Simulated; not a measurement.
# La4Se8V4O4, r2SCAN: a self-consistent calculation at fixed positions

Program: an electronic-structure code (development build), plane waves with its own PAW datasets. The cell is strained, with displaced atoms. It was generated, and needn't be a real material.

## Input

Lengths are in Å, energies in eV and positions fractional. Keys for the starting density, mixing and convergence are left out.

```yaml
crystal:
  lattice:
    - [-0.00698, 7.896868, -0.08034]
    - [5.846502, -1.979477, 0.066155]
    - [-0.038193, 0.087188, -8.438068]
  atoms:
    - { symbol: La, position: [0.134527, 0.487121, 0.788265] }
    - { symbol: La, position: [0.614715, 0.458492, 0.791865] }
    - { symbol: La, position: [0.400007, 0.521883, 0.197023] }
    - { symbol: La, position: [0.86297, 0.520594, 0.18521] }
    - { symbol: Se, position: [0.481093, 0.898464, 0.806748] }
    - { symbol: Se, position: [0.981534, 0.90527, 0.817046] }
    - { symbol: Se, position: [0.013879, 0.075429, 0.202161] }
    - { symbol: Se, position: [0.526646, 0.085234, 0.217547] }
    - { symbol: Se, position: [0.32923, 0.256552, 0.530132] }
    - { symbol: Se, position: [0.843417, 0.292183, 0.538168] }
    - { symbol: Se, position: [0.180636, 0.711896, 0.458797] }
    - { symbol: Se, position: [0.680141, 0.713671, 0.467711] }
    - { symbol: V, position: [0.249428, 0.986806, 0.989378] }
    - { symbol: V, position: [0.759525, 0.005784, 0.990175] }
    - { symbol: V, position: [0.002861, 0.001678, 0.506243] }
    - { symbol: V, position: [0.490529, 0.98723, 0.499] }
    - { symbol: O, position: [0.335337, 0.304625, 0.924475] }
    - { symbol: O, position: [0.839579, 0.329106, 0.948512] }
    - { symbol: O, position: [0.183381, 0.698001, 0.046376] }
    - { symbol: O, position: [0.655951, 0.681267, 0.050352] }
kpoints:
  mp_grid: { grid: [3, 3, 2], shift: [0.0, 0.0, 0.5] }
magnetization:
  spin_polarized: false
scf:
  occupations: { method: gaussian, width: 0.1788 }
  lower_state_search: "off"
hamiltonian:
  pseudopotentials: { kind: paw }
  xc: r2scan
basis:
  ecutwfc: 500
```

## Result

- Free energy: -82855.3748 eV per cell, -4142.7687 eV per atom (its zero depends on the PAW datasets)
- Energy extrapolated to zero smearing: -82855.2007 eV per cell
- Valence electrons: 248
- k-points at the start of the run: 9
- Spin: not polarised

Electrons near each atom are the smooth valence density's integral over a sphere (radii in Å: La 1.40, Se 1.40, V 1.40, O 0.95). The spheres may overlap, only waves up to 11 Å⁻¹ are summed, and the values aren't ionic charges.

| Atom | Electrons |
|---|---|
| La 1 | 8.16 |
| La 2 | 8.17 |
| La 3 | 8.15 |
| La 4 | 8.18 |
| Se 5 | 15.22 |
| Se 6 | 15.23 |
| Se 7 | 15.14 |
| Se 8 | 15.19 |
| Se 9 | 15.23 |
| Se 10 | 15.14 |
| Se 11 | 15.16 |
| Se 12 | 15.16 |
| V 13 | 12.80 |
| V 14 | 12.40 |
| V 15 | 12.00 |
| V 16 | 12.12 |
| O 17 | 5.73 |
| O 18 | 5.74 |
| O 19 | 5.76 |
| O 20 | 5.76 |

Long-wave Fourier components of the smooth valence density, as its integral over the cell times exp(-iG·r), in electrons:

| h k l | d, Å | Re | Im |
|---|---|---|---|
| 0 0 1 | 8.436 | -6.99 | 1.90 |
| 1 0 0 | 7.477 | -0.93 | -0.29 |
| 0 1 0 | 5.845 | 42.2 | 3.35 |
| 1 0 1 | 5.639 | 3.80 | 3.47 |
| 1 0 -1 | 5.553 | -1.41 | 0.88 |
| 1 -1 0 | 5.551 | -0.33 | -2.34 |
| 0 1 -1 | 4.832 | 12.9 | 4.61 |
| 0 1 1 | 4.777 | 3.50 | 2.24 |
| 1 -1 1 | 4.687 | 0.95 | 0.31 |
| 1 -1 -1 | 4.588 | 2.01 | 0.75 |
| 0 0 2 | 4.218 | 41.5 | 7.45 |
| 1 1 0 | 4.020 | 2.95 | -4.82 |
| 2 -1 0 | 3.742 | 2.39 | 4.05 |
| 2 0 0 | 3.738 | 11.6 | 4.55 |

This state isn't known to be the ground state.
